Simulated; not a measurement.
# N2C8Br4PtCu, a composed functional: a self-consistent calculation at fixed positions

Program: an electronic-structure code (development build), plane waves with its own PAW datasets. The cell is a crystal's, with a point defect. It was generated, and needn't be a real material.

## Input

Lengths are in Å, energies in eV and positions fractional. Keys for the starting density, mixing and convergence are left out.

```yaml
crystal:
  lattice:
    - [-0.193382, 6.856194, -0.076158]
    - [6.990849, -3.626696, 0.056402]
    - [-2.158832, 3.577534, -8.234986]
  atoms:
    - { symbol: "N", position: [0.872797, 0.87064, 0.11903] }
    - { symbol: "N", position: [0.125512, 0.134593, 0.880508] }
    - { symbol: C, position: [0.853019, 0.007587, 0.296278] }
    - { symbol: C, position: [0.146765, 0.993213, 0.702862] }
    - { symbol: C, position: [0.76044, 0.659411, 0.133639] }
    - { symbol: C, position: [0.233155, 0.345118, 0.870307] }
    - { symbol: C, position: [0.754724, 0.89708, 0.023599] }
    - { symbol: C, position: [0.879315, 0.100977, 0.978962] }
    - { symbol: C, position: [0.246852, 0.102831, 0.981056] }
    - { symbol: C, position: [0.111616, 0.904001, 0.022188] }
    - { symbol: Br, position: [0.148748, 0.625443, 0.325966] }
    - { symbol: Br, position: [0.853235, 0.376496, 0.670036] }
    - { symbol: Pt, position: [0.261047, 0.500059, 0.497832] }
    - { symbol: Cu, position: [0.741237, 0.499331, 0.498094] }
    - { symbol: Br, position: [0.447235, 0.253935, 0.349674] }
    - { symbol: Br, position: [0.545493, 0.749599, 0.65561] }
kpoints:
  mp_grid: { grid: [3, 3, 3], shift: [0.0, 0.5, 0.0] }
magnetization:
  spin_polarized: false
scf:
  occupations: { method: fermi_dirac, width: 0.0285 }
  lower_state_search: "off"
hamiltonian:
  pseudopotentials: { kind: paw }
  xc: { exchange: r2scan, correlation: pbesol }
total_charge: -1
basis:
  ecutwfc: 500
```

## Result

- Free energy: -33134.8997 eV per cell, -2070.9312 eV per atom (its zero depends on the PAW datasets)
- Energy extrapolated to zero smearing: -33134.8718 eV per cell
- Valence electrons: 108
- k-points at the start of the run: 14
- Spin: not polarised

Electrons near each atom are the smooth valence density's integral over a sphere (radii in Å: N 1.02, C 1.06, Br 1.40, Pt 1.40, Cu 1.40). The spheres may overlap, only waves up to 11 Å⁻¹ are summed, and the values aren't ionic charges.

| Atom | Electrons |
|---|---|
| N 1 | 5.55 |
| N 2 | 5.43 |
| C 3 | 3.30 |
| C 4 | 3.27 |
| C 5 | 3.40 |
| C 6 | 3.42 |
| C 7 | 3.82 |
| C 8 | 3.88 |
| C 9 | 3.77 |
| C 10 | 4.04 |
| Br 11 | 6.09 |
| Br 12 | 6.11 |
| Pt 13 | 16.80 |
| Cu 14 | 18.23 |
| Br 15 | 6.12 |
| Br 16 | 6.12 |

Long-wave Fourier components of the smooth valence density, as its integral over the cell times exp(-iG·r), in electrons:

| h k l | d, Å | Re | Im |
|---|---|---|---|
| 0 0 1 | 8.190 | -23.5 | -0.60 |
| 0 1 0 | 6.675 | -21.8 | -0.15 |
| 1 -1 1 | 6.092 | 10.3 | 1.89 |
| 0 1 -1 | 5.937 | 40.4 | -0.23 |
| 1 0 0 | 5.782 | 9.82 | 1.88 |
| 1 -1 0 | 5.571 | 17.6 | -1.52 |
| 1 0 1 | 5.454 | 17.3 | -1.93 |
| 0 1 1 | 4.646 | 50.5 | 0.40 |
| 1 -1 2 | 4.407 | 8.17 | -2.74 |
| 1 0 -1 | 4.225 | 7.54 | -2.47 |
| 0 0 2 | 4.095 | 28.8 | 0.53 |
| 0 1 -2 | 3.949 | -35.4 | 0.40 |
| 1 -2 1 | 3.918 | 2.09 | -3.42 |
| 1 0 2 | 3.859 | 16.0 | 2.93 |

This state isn't known to be the ground state.
